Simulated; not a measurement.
# O3TiLa, CAM-B3LYP: a self-consistent calculation at fixed positions

Program: an electronic-structure code (development build), plane waves with its own PAW datasets. The cell is strained, with displaced atoms. It was generated, and needn't be a real material.

## Input

Lengths are in Å, energies in eV and positions fractional. Keys for the starting density, mixing and convergence are left out.

```yaml
crystal:
  lattice:
    - [4.095269, 0.148235, -0.092894]
    - [0.148235, 3.90337, 0.076995]
    - [-0.092894, 0.076995, 3.811306]
  atoms:
    - { symbol: O, position: [0.494926, 0.491683, 0.998562] }
    - { symbol: O, position: [0.003812, 0.495155, 0.496905] }
    - { symbol: O, position: [0.493444, 0.99724, 0.507497] }
    - { symbol: Ti, position: [0.506098, 0.498609, 0.506077], spin: 1.0 }
    - { symbol: La, position: [0.991269, 0.003607, 0.002593] }
kpoints:
  mp_grid: { grid: [5, 5, 5], shift: [0, 0, 0] }
magnetization:
  spin_polarized: true
scf:
  occupations: { method: fermi_dirac, width: 0.0465 }
hamiltonian:
  pseudopotentials: { kind: paw }
  xc: cam_b3lyp
basis:
  ecutwfc: 420
```

## Result

- Free energy: -10495.8875 eV per cell, -2099.1775 eV per atom (its zero depends on the PAW datasets)
- Energy extrapolated to zero smearing: -10495.8875 eV per cell
- Valence electrons: 41
- k-points at the start of the run: 63
- Spin: collinear
- Total spin moment of the cell: about 1.0 μB

Electrons near each atom are the smooth valence density's integral over a sphere (radii in Å: O 0.95, Ti 1.40, La 1.40). The spheres may overlap, only waves up to 11 Å⁻¹ are summed, and the values aren't ionic charges. The spin moments are the program's own, from other spheres that don't overlap.

| Atom | Electrons | Spin moment, μB |
|---|---|---|
| O 1 | 5.86 | 0.00 |
| O 2 | 5.78 | 0.02 |
| O 3 | 5.82 | 0.02 |
| Ti 4 | 12.15 | 0.61 |
| La 5 | 8.00 | 0.03 |

Long-wave Fourier components of the smooth valence density, as its integral over the cell times exp(-iG·r), in electrons:

| h k l | d, Å | Re | Im |
|---|---|---|---|
| 1 0 0 | 4.083 | -8.14 | 0.15 |
| 0 1 0 | 3.893 | -8.12 | -0.55 |
| 0 0 1 | 3.806 | -8.15 | 0.43 |
| 1 1 0 | 2.930 | 6.42 | -0.01 |
| 1 0 -1 | 2.855 | 6.21 | 0.75 |
| 0 1 1 | 2.781 | 6.03 | -0.26 |
| 1 0 1 | 2.718 | 5.64 | -0.57 |
| 1 -1 0 | 2.717 | 5.65 | -0.02 |
| 0 1 -1 | 2.665 | 5.45 | -0.13 |
| 1 1 -1 | 2.325 | 7.69 | 0.69 |
| 1 1 1 | 2.318 | 7.64 | 0.93 |
| 1 -1 -1 | 2.280 | 7.39 | 0.14 |
| 1 -1 1 | 2.149 | 6.79 | 0.32 |
| 2 0 0 | 2.042 | 15.9 | 0.10 |

This state isn't known to be the ground state. A hybrid can settle in a wrong state on a partly filled d or f shell, so these values are doubtful.
